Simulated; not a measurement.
# Zr7B7, PBE: a self-consistent calculation at fixed positions

Program: an electronic-structure code (development build), plane waves with its own PAW datasets. The cell is a slab in vacuum. It was generated, and needn't be a real material.

## Input

Lengths are in Å, energies in eV and positions fractional. Keys for the starting density, mixing and convergence are left out.

```yaml
crystal:
  lattice:
    - [3.306171, 0.0, 0.0]
    - [1.631255, 2.900981, 0.0]
    - [0.0, 0.0, 27.69589]
  atoms:
    - { symbol: Zr, position: [0.241725, 0.20714, 0.071274] }
    - { symbol: Zr, position: [0.574691, 0.628523, 0.166369] }
    - { symbol: Zr, position: [0.889895, 0.963863, 0.275229] }
    - { symbol: Zr, position: [0.186485, 0.30086, 0.37309] }
    - { symbol: Zr, position: [0.536584, 0.599938, 0.468736] }
    - { symbol: Zr, position: [0.86315, 0.012597, 0.568775] }
    - { symbol: Zr, position: [0.211873, 0.335939, 0.663855] }
    - { symbol: B, position: [0.621711, 0.515628, 0.02673] }
    - { symbol: B, position: [0.906458, 0.92075, 0.125657] }
    - { symbol: B, position: [0.242013, 0.294867, 0.219876] }
    - { symbol: B, position: [0.557229, 0.628726, 0.319099] }
    - { symbol: B, position: [0.840056, 0.962339, 0.420543] }
    - { symbol: B, position: [0.133804, 0.334661, 0.520279] }
    - { symbol: B, position: [0.495145, 0.657272, 0.622151] }
kpoints:
  mp_grid: { grid: [6, 6, 1], shift: [0.0, 0.5, 0.0] }
magnetization:
  spin_polarized: false
scf:
  occupations: { method: fermi_dirac }
  lower_state_search: "off"
hamiltonian:
  pseudopotentials: { kind: paw }
  xc: pbe
basis:
  ecutwfc: 420
```

## Result

- Free energy: -30377.2329 eV per cell, -2169.8023 eV per atom (its zero depends on the PAW datasets)
- Energy extrapolated to zero smearing: -30377.0774 eV per cell
- Valence electrons: 105
- k-points at the start of the run: 18
- Spin: not polarised

Electrons near each atom are the smooth valence density's integral over a sphere (radii in Å: Zr 1.40, B 1.15). The spheres may overlap, only waves up to 11 Å⁻¹ are summed, and the values aren't ionic charges.

| Atom | Electrons |
|---|---|
| Zr 1 | 10.44 |
| Zr 2 | 10.52 |
| Zr 3 | 10.41 |
| Zr 4 | 10.38 |
| Zr 5 | 10.43 |
| Zr 6 | 10.39 |
| Zr 7 | 10.33 |
| B 8 | 2.53 |
| B 9 | 3.13 |
| B 10 | 2.76 |
| B 11 | 3.03 |
| B 12 | 3.06 |
| B 13 | 3.01 |
| B 14 | 3.18 |

Long-wave Fourier components of the smooth valence density, as its integral over the cell times exp(-iG·r), in electrons:

| h k l | d, Å | Re | Im |
|---|---|---|---|
| 0 0 1 | 27.696 | -25.4 | -30.0 |
| 0 0 2 | 13.848 | 5.66 | -22.3 |
| 0 0 3 | 9.232 | 4.06 | -3.21 |
| 0 0 4 | 6.924 | -10.3 | -3.62 |
| 0 0 5 | 5.539 | -3.86 | -9.02 |
| 0 0 6 | 4.616 | 2.33 | 0.02 |
| 0 0 7 | 3.957 | -1.61 | -0.07 |
| 0 0 8 | 3.462 | -7.70 | -8.56 |
| 0 0 9 | 3.077 | -6.11 | -7.41 |
| 0 1 0 | 2.901 | -1.98 | -6.61 |
| 0 1 1 | 2.885 | 3.94 | -1.04 |
| 0 1 -1 | 2.885 | -2.44 | 1.67 |
| 1 0 0 | 2.882 | 0.68 | -3.64 |
| 1 0 1 | 2.866 | 0.20 | -0.76 |

This state isn't known to be the ground state.
